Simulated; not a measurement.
# B4Gd2Rh6, PBE +U: a self-consistent calculation at fixed positions

Program: an electronic-structure code (development build), plane waves with its own PAW datasets. The cell matches entry 1510706 of the Crystallography Open Database, at 1.009 times its volume per atom.

## Input

Lengths are in Å, energies in eV and positions fractional. Keys for the starting density, mixing and convergence are left out.

```yaml
crystal:
  lattice:
    - [5.41967522, 0.0, 0.0]
    - [-5.41967522, 9.38716236, 0.0]
    - [0.0, 0.0, 3.12160453]
  atoms:
    - { symbol: B, position: [0.3333, 0.33335, 0.0] }
    - { symbol: B, position: [0.3333, 0.83335, 0.0] }
    - { symbol: B, position: [0.6666, 0.16665, 0.0] }
    - { symbol: B, position: [0.6666, 0.66665, 0.0] }
    - { symbol: Gd, position: [0.0, 0.0, 0.0] }
    - { symbol: Gd, position: [0.0, 0.5, 0.0] }
    - { symbol: Rh, position: [0.5, 0.0, 0.5] }
    - { symbol: Rh, position: [0.5, 0.5, 0.5] }
    - { symbol: Rh, position: [0.5, 0.25, 0.5] }
    - { symbol: Rh, position: [0.5, 0.75, 0.5] }
    - { symbol: Rh, position: [0.0, 0.25, 0.5] }
    - { symbol: Rh, position: [0.0, 0.75, 0.5] }
kpoints:
  mp_grid: { grid: [4, 2, 6], shift: [0.0, 0.5, 0.5] }
magnetization:
  spin_polarized: true
scf:
  occupations: { method: fermi_dirac }
hamiltonian:
  pseudopotentials: { kind: paw }
  xc: pbe
  hubbard:
    projectors: all-electron-ortho-atomic
    sites: [{ species: Gd, l: f, u_eff: 2.49 }]
basis:
  ecutwfc: 420
```

## Result

- Free energy: -57713.6168 eV per cell, -4809.4681 eV per atom (its zero depends on the PAW datasets)
- Energy extrapolated to zero smearing: -57713.5264 eV per cell
- Valence electrons: 150
- k-points at the start of the run: 12
- Spin: collinear
- Total spin moment of the cell: about 14.3 μB

Electrons near each atom are the smooth valence density's integral over a sphere (radii in Å: B 1.15, Gd 1.40, Rh 1.40). The spheres may overlap, only waves up to 11 Å⁻¹ are summed, and the values aren't ionic charges. The spin moments are the program's own, from other spheres that don't overlap.

| Atom | Electrons | Spin moment, μB |
|---|---|---|
| B 1 | 3.00 | -0.01 |
| B 2 | 3.00 | -0.01 |
| B 3 | 3.00 | -0.01 |
| B 4 | 3.00 | -0.01 |
| Gd 5 | 15.78 | 7.08 |
| Gd 6 | 15.78 | 7.08 |
| Rh 7 | 16.64 | -0.02 |
| Rh 8 | 16.64 | -0.02 |
| Rh 9 | 16.64 | -0.02 |
| Rh 10 | 16.64 | -0.02 |
| Rh 11 | 16.64 | -0.02 |
| Rh 12 | 16.64 | -0.02 |

Long-wave Fourier components of the smooth valence density, as its integral over the cell times exp(-iG·r), in electrons:

| h k l | d, Å | Re | Im |
|---|---|---|---|
| 0 2 0 | 4.694 | -4.32 | 0.00 |
| 1 0 0 | 4.694 | -4.32 | 0.00 |
| 1 -2 0 | 4.694 | -4.32 | 0.00 |
| 0 0 1 | 3.122 | -39.1 | 0.00 |
| 1 2 0 | 2.710 | 3.55 | 0.00 |
| 1 -4 0 | 2.710 | 3.55 | 0.00 |
| 2 -2 0 | 2.710 | 3.53 | 0.00 |
| 0 2 1 | 2.599 | 34.7 | 0.00 |
| 0 2 -1 | 2.599 | 34.7 | 0.00 |
| 1 0 1 | 2.599 | 34.7 | 0.00 |
| 1 0 -1 | 2.599 | 34.7 | 0.00 |
| 1 -2 1 | 2.599 | 34.7 | 0.00 |
| 1 -2 -1 | 2.599 | 34.7 | 0.00 |
| 0 4 0 | 2.347 | 64.1 | 0.00 |

This state isn't known to be the ground state.
